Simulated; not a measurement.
# Hg3, r2SCAN: a self-consistent calculation at fixed positions

Program: an electronic-structure code (development build), plane waves with its own PAW datasets. The cell is a crystal's, with a point defect. It was generated, and needn't be a real material.

## Input

Lengths are in Å, energies in eV and positions fractional. Keys for the starting density, mixing and convergence are left out.

```yaml
crystal:
  lattice:
    - [5.350067, 2.981215, 0.009397]
    - [-1.804097, 3.017139, 0.040499]
    - [-0.02457, 0.0597, 5.352228]
  atoms:
    - { symbol: Hg, position: [0.161083, 0.523234, 0.221597] }
    - { symbol: Hg, position: [0.63502, 0.027597, 0.277168] }
    - { symbol: Hg, position: [0.833894, 0.456625, 0.774422] }
kpoints:
  mp_grid: { grid: [3, 5, 4], shift: [0.0, 0.5, 0.0] }
magnetization:
  spin_polarized: false
scf:
  occupations: { method: gaussian, width: 0.1662 }
  lower_state_search: "off"
hamiltonian:
  pseudopotentials: { kind: paw }
  xc: r2scan
basis:
  ecutwfc: 500
```

## Result

- Free energy: -41483.1432 eV per cell, -13827.7144 eV per atom (its zero depends on the PAW datasets)
- Energy extrapolated to zero smearing: -41483.1431 eV per cell
- Valence electrons: 60
- k-points at the start of the run: 31
- Spin: not polarised

Electrons near each atom are the smooth valence density's integral over a sphere (radii in Å: Hg 1.40). The spheres may overlap, only waves up to 11 Å⁻¹ are summed, and the values aren't ionic charges.

| Atom | Electrons |
|---|---|
| Hg 1 | 18.50 |
| Hg 2 | 18.50 |
| Hg 3 | 18.51 |

Long-wave Fourier components of the smooth valence density, as its integral over the cell times exp(-iG·r), in electrons:

| h k l | d, Å | Re | Im |
|---|---|---|---|
| 1 0 0 | 6.122 | 6.57 | 13.6 |
| 0 0 1 | 5.351 | 2.73 | -16.7 |
| 1 0 1 | 4.036 | -10.1 | 7.34 |
| 1 0 -1 | 4.022 | 18.8 | -11.8 |
| 0 1 0 | 3.513 | -13.6 | -4.16 |
| 1 -1 0 | 3.088 | -27.6 | 8.86 |
| 2 0 0 | 3.061 | -13.5 | -13.0 |
| 1 1 0 | 3.007 | -14.8 | 10.1 |
| 0 1 1 | 2.969 | -3.12 | -11.6 |
| 0 1 -1 | 2.905 | -8.91 | 11.8 |
| 1 -1 -1 | 2.697 | -24.5 | -8.84 |
| 0 0 2 | 2.676 | -32.0 | 3.24 |
| 2 0 1 | 2.661 | -32.1 | 2.34 |
| 1 -1 1 | 2.653 | 22.0 | 6.96 |

This state isn't known to be the ground state.
